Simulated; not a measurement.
# Ge3Ag3Sn3, PBE: a self-consistent calculation at fixed positions

Program: an electronic-structure code (development build), plane waves with its own PAW datasets. The cell is a known structure type with other elements put in, then strained and with its atoms displaced. It was generated, and needn't be a real material.

## Input

Lengths are in Å, energies in eV and positions fractional. Keys for the starting density, mixing and convergence are left out.

```yaml
crystal:
  lattice:
    - [3.565667, 6.009398, 0.044673]
    - [-3.566147, 6.009676, 0.063165]
    - [-0.01092, 0.036766, 4.03345]
  atoms:
    - { symbol: Ge, position: [0.005715, 0.004957, 0.986903] }
    - { symbol: Ag, position: [0.235938, 0.779978, 0.479957] }
    - { symbol: Ag, position: [0.774935, 0.983422, 0.467836] }
    - { symbol: Ag, position: [0.98653, 0.271575, 0.45883] }
    - { symbol: Sn, position: [0.587003, 0.423437, 0.960292] }
    - { symbol: Sn, position: [0.42923, 0.968284, 0.040811] }
    - { symbol: Sn, position: [0.00598, 0.596164, 0.068194] }
    - { symbol: Ge, position: [0.309485, 0.371014, 0.510531] }
    - { symbol: Ge, position: [0.651255, 0.64501, 0.461115] }
kpoints:
  mp_grid: { grid: [3, 3, 5], shift: [0.5, 0.5, 0.5] }
magnetization:
  spin_polarized: false
scf:
  occupations: { method: fermi_dirac }
  lower_state_search: "off"
hamiltonian:
  pseudopotentials: { kind: paw }
  xc: pbe
basis:
  ecutwfc: 420
```

## Result

- Free energy: -53726.1556 eV per cell, -5969.5728 eV per atom (its zero depends on the PAW datasets)
- Energy extrapolated to zero smearing: -53726.0951 eV per cell
- Valence electrons: 141
- k-points at the start of the run: 23
- Spin: not polarised

Electrons near each atom are the smooth valence density's integral over a sphere (radii in Å: Ge 1.40, Ag 1.40, Sn 1.40). The spheres may overlap, only waves up to 11 Å⁻¹ are summed, and the values aren't ionic charges.

| Atom | Electrons |
|---|---|
| Ge 1 | 13.13 |
| Ag 2 | 18.35 |
| Ag 3 | 18.15 |
| Ag 4 | 18.24 |
| Sn 5 | 12.25 |
| Sn 6 | 12.25 |
| Sn 7 | 12.30 |
| Ge 8 | 12.95 |
| Ge 9 | 13.17 |

Long-wave Fourier components of the smooth valence density, as its integral over the cell times exp(-iG·r), in electrons:

| h k l | d, Å | Re | Im |
|---|---|---|---|
| 0 1 0 | 6.133 | 5.29 | 5.67 |
| 1 0 0 | 6.133 | 12.7 | 0.00 |
| 1 1 0 | 6.009 | 13.3 | -3.96 |
| 0 0 1 | 4.033 | -26.1 | -14.0 |
| 1 -1 0 | 3.566 | 5.94 | 11.8 |
| 1 2 0 | 3.493 | 8.16 | 10.0 |
| 2 1 0 | 3.493 | 7.11 | -2.81 |
| 0 1 1 | 3.391 | 8.13 | -1.88 |
| 1 1 1 | 3.377 | -3.69 | 6.43 |
| 1 0 1 | 3.377 | -1.90 | -4.86 |
| 1 0 -1 | 3.362 | -5.37 | 6.22 |
| 0 1 -1 | 3.349 | -0.99 | 1.68 |
| 1 1 -1 | 3.321 | 2.07 | -6.60 |
| 0 2 0 | 3.067 | 10.4 | 12.7 |

This state isn't known to be the ground state.
